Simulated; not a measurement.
# P8Pa6, PBE: a self-consistent calculation at fixed positions

Program: an electronic-structure code (development build), plane waves with its own PAW datasets. The cell matches entry 1539336 of the Crystallography Open Database, at 1.023 times its volume per atom.

## Input

Lengths are in Å, energies in eV and positions fractional. Keys for the starting density, mixing and convergence are left out.

```yaml
crystal:
  lattice:
    - [-4.152835, 4.152835, 4.152835]
    - [4.152835, -4.152835, 4.152835]
    - [4.152835, 4.152835, -4.152835]
  atoms:
    - { symbol: P, position: [0.166, 0.166, 0.166] }
    - { symbol: P, position: [0.834, 0.5, 0.0] }
    - { symbol: P, position: [0.5, 0.0, 0.334] }
    - { symbol: P, position: [0.0, 0.834, 0.5] }
    - { symbol: P, position: [0.334, 0.5, 0.0] }
    - { symbol: P, position: [0.666, 0.666, 0.666] }
    - { symbol: P, position: [0.0, 0.334, 0.5] }
    - { symbol: P, position: [0.5, 0.0, 0.834] }
    - { symbol: Pa, position: [0.25, 0.625, 0.375] }
    - { symbol: Pa, position: [0.375, 0.25, 0.625] }
    - { symbol: Pa, position: [0.75, 0.875, 0.125] }
    - { symbol: Pa, position: [0.125, 0.75, 0.875] }
    - { symbol: Pa, position: [0.625, 0.375, 0.25] }
    - { symbol: Pa, position: [0.875, 0.125, 0.75] }
kpoints:
  mp_grid: { grid: [3, 3, 3], shift: [0.5, 0.5, 0.5] }
magnetization:
  spin_polarized: false
scf:
  occupations: { method: fermi_dirac }
  lower_state_search: "off"
hamiltonian:
  pseudopotentials: { kind: paw }
  xc: pbe
basis:
  ecutwfc: 420
```

## Result

- Free energy: -87950.4175 eV per cell, -6282.1727 eV per atom (its zero depends on the PAW datasets)
- Energy extrapolated to zero smearing: -87950.1063 eV per cell
- Valence electrons: 118
- k-points at the start of the run: 4
- Spin: not polarised

Electrons near each atom are the smooth valence density's integral over a sphere (radii in Å: P 1.39, Pa 1.40). The spheres may overlap, only waves up to 11 Å⁻¹ are summed, and the values aren't ionic charges.

| Atom | Electrons |
|---|---|
| P 1 | 4.74 |
| P 2 | 4.74 |
| P 3 | 4.74 |
| P 4 | 4.74 |
| P 5 | 4.74 |
| P 6 | 4.74 |
| P 7 | 4.74 |
| P 8 | 4.74 |
| Pa 9 | 9.73 |
| Pa 10 | 9.73 |
| Pa 11 | 9.73 |
| Pa 12 | 9.73 |
| Pa 13 | 9.73 |
| Pa 14 | 9.73 |

Long-wave Fourier components of the smooth valence density, as the integral over the cell of the density times exp(-iG·r), in electrons:

| h k l | d, Å | Re | Im |
|---|---|---|---|
| 0 1 1 | 3.391 | 4.55 | 12.1 |
| 0 1 -2 | 3.391 | 4.55 | 12.1 |
| 0 2 -1 | 3.391 | -4.55 | 12.1 |
| 1 0 1 | 3.391 | 4.55 | 12.1 |
| 1 0 -2 | 3.391 | -4.55 | -12.1 |
| 1 1 0 | 3.391 | 4.55 | 12.1 |
| 1 1 -2 | 3.391 | -4.55 | -12.1 |
| 1 -2 0 | 3.391 | 4.55 | 12.1 |
| 1 -2 1 | 3.391 | -4.55 | -12.1 |
| 2 0 -1 | 3.391 | 4.55 | -12.1 |
| 2 -1 0 | 3.391 | -4.55 | 12.1 |
| 2 -1 -1 | 3.391 | -4.55 | 12.1 |
| 0 0 2 | 2.937 | -5.37 | 0.00 |
| 0 2 0 | 2.937 | -5.37 | 0.00 |

This state isn't known to be the ground state.
